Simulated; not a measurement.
# CeIn5Co, LDA: a self-consistent calculation at fixed positions

Program: an electronic-structure code (development build), plane waves with its own PAW datasets. The cell matches entry 1524640 of the Crystallography Open Database, at 0.989 times its volume per atom.

## Input

Lengths are in Å, energies in eV and positions fractional. Keys for the starting density, mixing and convergence are left out.

```yaml
crystal:
  lattice:
    - [4.58476247, 0.0, 0.0]
    - [0.0, 4.58476247, 0.0]
    - [0.0, 0.0, 7.51339036]
  atoms:
    - { symbol: Ce, position: [0.0, 0.0, 0.0] }
    - { symbol: In, position: [0.0, 0.5, 0.3103] }
    - { symbol: In, position: [0.5, 0.0, 0.3103] }
    - { symbol: In, position: [0.0, 0.5, 0.6897] }
    - { symbol: In, position: [0.5, 0.0, 0.6897] }
    - { symbol: Co, position: [0.0, 0.0, 0.5] }
    - { symbol: In, position: [0.5, 0.5, 0.0] }
kpoints:
  mp_grid: { grid: [4, 4, 3], shift: [0.5, 0.5, 0.0] }
magnetization:
  spin_polarized: true
scf:
  occupations: { method: gaussian, width: 0.0105 }
hamiltonian:
  pseudopotentials: { kind: paw }
  xc: lda
basis:
  ecutwfc: 420
```

## Result

- Free energy: -38748.2961 eV per cell, -5535.4709 eV per atom (its zero depends on the PAW datasets)
- Energy extrapolated to zero smearing: -38748.2957 eV per cell
- Valence electrons: 94
- k-points at the start of the run: 6
- Spin: collinear
- Total spin moment of the cell: about 0.8 μB

Electrons near each atom are the smooth valence density's integral over a sphere (radii in Å: Ce 1.40, In 1.40, Co 1.39). The spheres may overlap, only waves up to 11 Å⁻¹ are summed, and the values aren't ionic charges. The spin moments are the program's own, from other spheres that don't overlap.

| Atom | Electrons | Spin moment, μB |
|---|---|---|
| Ce 1 | 9.40 | 0.68 |
| In 2 | 11.57 | 0.01 |
| In 3 | 11.57 | 0.01 |
| In 4 | 11.57 | 0.01 |
| In 5 | 11.57 | 0.01 |
| Co 6 | 16.67 | 0.00 |
| In 7 | 11.57 | 0.01 |

Long-wave Fourier components of the smooth valence density, as its integral over the cell times exp(-iG·r), in electrons:

| h k l | d, Å | Re | Im |
|---|---|---|---|
| 0 0 1 | 7.513 | -11.6 | 0.00 |
| 0 1 0 | 4.585 | 12.6 | 0.00 |
| 1 0 0 | 4.585 | 12.6 | 0.00 |
| 0 1 1 | 3.914 | -16.9 | 0.00 |
| 0 1 -1 | 3.914 | -16.9 | 0.00 |
| 1 0 1 | 3.914 | -16.9 | 0.00 |
| 1 0 -1 | 3.914 | -16.9 | 0.00 |
| 0 0 2 | 3.757 | 3.26 | 0.00 |
| 1 1 0 | 3.242 | -6.01 | 0.00 |
| 1 -1 0 | 3.242 | -6.01 | 0.00 |
| 1 1 1 | 2.977 | 10.4 | 0.00 |
| 1 1 -1 | 2.977 | 10.4 | 0.00 |
| 1 -1 1 | 2.977 | 10.4 | 0.00 |
| 1 -1 -1 | 2.977 | 10.4 | 0.00 |

This state isn't known to be the ground state. An open f shell has many self-consistent states, and a run often ends in a higher one.
